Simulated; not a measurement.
# Ir3Zr3Sn3TeIBi, r2SCAN: a self-consistent calculation at fixed positions

Program: an electronic-structure code (development build), plane waves with its own PAW datasets. The cell is a stack of two films. It was generated, and needn't be a real material.

## Input

Lengths are in Å, energies in eV and positions fractional. Keys for the starting density, mixing and convergence are left out.

```yaml
crystal:
  lattice:
    - [4.07806, -0.004081, 0.000976]
    - [-0.007214, 7.178066, -0.011504]
    - [0.002611, -0.017415, 10.896932]
  atoms:
    - { symbol: Ir, position: [0.814412, 0.414677, 0.485396] }
    - { symbol: Zr, position: [0.802001, 0.002456, 0.490545] }
    - { symbol: Zr, position: [0.863432, 0.120302, 0.129913] }
    - { symbol: Zr, position: [0.819014, 0.598321, 0.264353] }
    - { symbol: Sn, position: [0.344699, 0.66536, 0.474613] }
    - { symbol: Sn, position: [0.310383, 0.263457, 0.31897] }
    - { symbol: Sn, position: [0.288585, 0.79097, 0.074704] }
    - { symbol: Ir, position: [0.318607, 0.924679, 0.298102] }
    - { symbol: Ir, position: [0.313907, 0.427392, 0.121869] }
    - { symbol: Te, position: [0.978777, 0.549333, 0.667688] }
    - { symbol: I, position: [0.987332, 0.866096, 0.921868] }
    - { symbol: Bi, position: [0.486248, 0.158156, 0.800461] }
kpoints:
  mp_grid: { grid: [5, 3, 2], shift: [0.5, 0.5, 0.5] }
magnetization:
  spin_polarized: false
scf:
  occupations: { method: fermi_dirac }
  lower_state_search: "off"
hamiltonian:
  pseudopotentials: { kind: paw }
  xc: r2scan
basis:
  ecutwfc: 500
```

## Result

- Free energy: -93476.4581 eV per cell, -7789.7048 eV per atom (its zero depends on the PAW datasets)
- Energy extrapolated to zero smearing: -93476.3143 eV per cell
- Valence electrons: 177
- k-points at the start of the run: 15
- Spin: not polarised

Electrons near each atom are the smooth valence density's integral over a sphere (radii in Å: Ir 1.40, Zr 1.40, Sn 1.40, Te 1.40, I 1.40, Bi 1.40). The spheres may overlap, only waves up to 11 Å⁻¹ are summed, and the values aren't ionic charges.

| Atom | Electrons |
|---|---|
| Ir 1 | 16.28 |
| Zr 2 | 9.75 |
| Zr 3 | 9.86 |
| Zr 4 | 9.93 |
| Sn 5 | 12.50 |
| Sn 6 | 12.63 |
| Sn 7 | 13.01 |
| Ir 8 | 16.16 |
| Ir 9 | 16.06 |
| Te 10 | 14.33 |
| I 11 | 15.54 |
| Bi 12 | 12.68 |

Long-wave Fourier components of the smooth valence density, as its integral over the cell times exp(-iG·r), in electrons:

| h k l | d, Å | Re | Im |
|---|---|---|---|
| 0 0 1 | 10.897 | -9.56 | -34.3 |
| 0 1 0 | 7.178 | -4.59 | 6.14 |
| 0 1 -1 | 6.003 | 22.0 | 5.19 |
| 0 1 1 | 5.986 | 20.4 | 5.36 |
| 0 0 2 | 5.448 | 3.84 | 0.49 |
| 0 1 -2 | 4.346 | -3.34 | -10.4 |
| 0 1 2 | 4.333 | -4.42 | 42.0 |
| 1 0 0 | 4.078 | 7.40 | -17.2 |
| 1 0 1 | 3.820 | -19.9 | -4.43 |
| 1 0 -1 | 3.819 | 21.6 | -28.5 |
| 0 0 3 | 3.632 | -13.8 | -9.03 |
| 0 2 0 | 3.589 | 11.1 | 9.79 |
| 1 -1 0 | 3.549 | -16.7 | -14.8 |
| 1 1 0 | 3.543 | 4.25 | 9.54 |

This state isn't known to be the ground state.
